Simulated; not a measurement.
# Be8Fe4, PBE: a self-consistent calculation at fixed positions

Program: an electronic-structure code (development build), plane waves with its own PAW datasets. The cell matches entry 7221338 of the Crystallography Open Database, at 0.980 times its volume per atom.

## Input

Lengths are in Å, energies in eV and positions fractional. Keys for the starting density, mixing and convergence are left out.

```yaml
crystal:
  lattice:
    - [4.193993, 0.0, 0.0]
    - [-2.096996, 3.632109, 0.0]
    - [0.0, 0.0, 6.823781]
  atoms:
    - { symbol: Be, position: [0.83031, 0.66062, 0.25] }
    - { symbol: Be, position: [0.16969, 0.83031, 0.75] }
    - { symbol: Be, position: [0.33938, 0.16969, 0.25] }
    - { symbol: Be, position: [0.16969, 0.33938, 0.75] }
    - { symbol: Be, position: [0.83031, 0.16969, 0.25] }
    - { symbol: Be, position: [0.66062, 0.83031, 0.75] }
    - { symbol: Be, position: [0.0, 0.0, 0.0] }
    - { symbol: Be, position: [0.0, 0.0, 0.5] }
    - { symbol: Fe, position: [0.3333, 0.6667, 0.06161] }
    - { symbol: Fe, position: [0.6666, 0.3333, 0.56161] }
    - { symbol: Fe, position: [0.3333, 0.6667, 0.43839] }
    - { symbol: Fe, position: [0.6667, 0.3334, 0.93839] }
kpoints:
  mp_grid: { grid: [5, 5, 3], shift: [0.0, 0.0, 0.0] }
magnetization:
  spin_polarized: false
scf:
  occupations: { method: tetrahedron }
  lower_state_search: "off"
hamiltonian:
  pseudopotentials: { kind: paw }
  xc: pbe
basis:
  ecutwfc: 420
```

## Result

- Free energy: -18666.1705 eV per cell, -1555.5142 eV per atom (its zero depends on the PAW datasets)
- Valence electrons: 80
- k-points at the start of the run: 24
- Spin: not polarised

Electrons near each atom are the smooth valence density's integral over a sphere (radii in Å: Be 1.31, Fe 1.40). The spheres may overlap, only waves up to 11 Å⁻¹ are summed, and the values aren't ionic charges.

| Atom | Electrons |
|---|---|
| Be 1 | 2.62 |
| Be 2 | 2.61 |
| Be 3 | 2.62 |
| Be 4 | 2.62 |
| Be 5 | 2.61 |
| Be 6 | 2.62 |
| Be 7 | 2.57 |
| Be 8 | 2.57 |
| Fe 9 | 16.01 |
| Fe 10 | 16.01 |
| Fe 11 | 16.01 |
| Fe 12 | 16.01 |

Long-wave Fourier components of the smooth valence density, as its integral over the cell times exp(-iG·r), in electrons:

| h k l | d, Å | Re | Im |
|---|---|---|---|
| 0 1 0 | 3.632 | -22.5 | 0.00 |
| 1 0 0 | 3.632 | -22.5 | 0.00 |
| 1 -1 0 | 3.632 | -22.5 | -0.01 |
| 0 0 2 | 3.412 | 31.6 | 0.00 |
| 0 1 1 | 3.206 | 14.1 | 0.00 |
| 0 1 -1 | 3.206 | -14.2 | 0.01 |
| 1 0 1 | 3.206 | -14.1 | 0.00 |
| 1 0 -1 | 3.206 | 14.2 | 0.01 |
| 1 -1 1 | 3.206 | 14.1 | 0.00 |
| 1 -1 -1 | 3.206 | -14.1 | 0.00 |
| 0 1 2 | 2.487 | -14.1 | 0.00 |
| 0 1 -2 | 2.487 | -14.0 | 0.01 |
| 1 0 2 | 2.487 | -14.1 | 0.00 |
| 1 0 -2 | 2.487 | -14.0 | -0.01 |

This state isn't known to be the ground state.
